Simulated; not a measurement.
# FeSi2, ωPBEh: a self-consistent calculation at fixed positions

Program: an electronic-structure code (development build), plane waves with its own PAW datasets. The cell matches entry 9016134 of the Crystallography Open Database, at 1.031 times its volume per atom.

## Input

Lengths are in Å, energies in eV and positions fractional. Keys for the starting density, mixing and convergence are left out.

```yaml
crystal:
  lattice:
    - [2.71179668, 0.0, 0.0]
    - [0.0, 2.71179668, 0.0]
    - [0.0, 0.0, 5.18110782]
  atoms:
    - { symbol: Fe, position: [0.0, 0.0, 0.0], spin: 4.0 }
    - { symbol: Si, position: [0.5, 0.5, 0.27] }
    - { symbol: Si, position: [0.5, 0.5, 0.73] }
kpoints:
  mp_grid: { grid: [7, 7, 4], shift: [0, 0, 0] }
magnetization:
  spin_polarized: true
scf:
  occupations: { method: gaussian, width: 0.1173 }
hamiltonian:
  pseudopotentials: { kind: paw }
  xc: wpbeh
basis:
  ecutwfc: 420
```

## Result

- Free energy: -5753.5004 eV per cell, -1917.8335 eV per atom (its zero depends on the PAW datasets)
- Energy extrapolated to zero smearing: -5753.4985 eV per cell
- Valence electrons: 24
- k-points at the start of the run: 30
- Spin: collinear
- Total spin moment of the cell: about 1.4 μB

Electrons near each atom are the smooth valence density's integral over a sphere (radii in Å: Fe 1.40, Si 1.40). The spheres may overlap, only waves up to 11 Å⁻¹ are summed, and the values aren't ionic charges. The spin moments are the program's own, from other spheres that don't overlap.

| Atom | Electrons | Spin moment, μB |
|---|---|---|
| Fe 1 | 16.64 | 1.54 |
| Si 2 | 3.77 | -0.06 |
| Si 3 | 3.77 | -0.06 |

Long-wave Fourier components of the smooth valence density, as its integral over the cell times exp(-iG·r), in electrons:

| h k l | d, Å | Re | Im |
|---|---|---|---|
| 0 0 1 | 5.181 | 13.5 | 0.00 |
| 0 1 0 | 2.712 | 9.34 | 0.00 |
| 1 0 0 | 2.712 | 9.30 | 0.00 |
| 0 0 2 | 2.591 | 9.32 | 0.00 |
| 0 1 1 | 2.403 | 10.1 | 0.00 |
| 0 1 -1 | 2.403 | 10.1 | 0.00 |
| 1 0 1 | 2.403 | 10.0 | 0.00 |
| 1 0 -1 | 2.403 | 10.0 | 0.00 |
| 1 1 0 | 1.917 | 7.99 | 0.00 |
| 1 -1 0 | 1.917 | 7.99 | 0.00 |
| 0 1 2 | 1.873 | 7.61 | 0.00 |
| 0 1 -2 | 1.873 | 7.61 | 0.00 |
| 1 0 2 | 1.873 | 7.57 | 0.00 |
| 1 0 -2 | 1.873 | 7.57 | 0.00 |

This state isn't known to be the ground state.
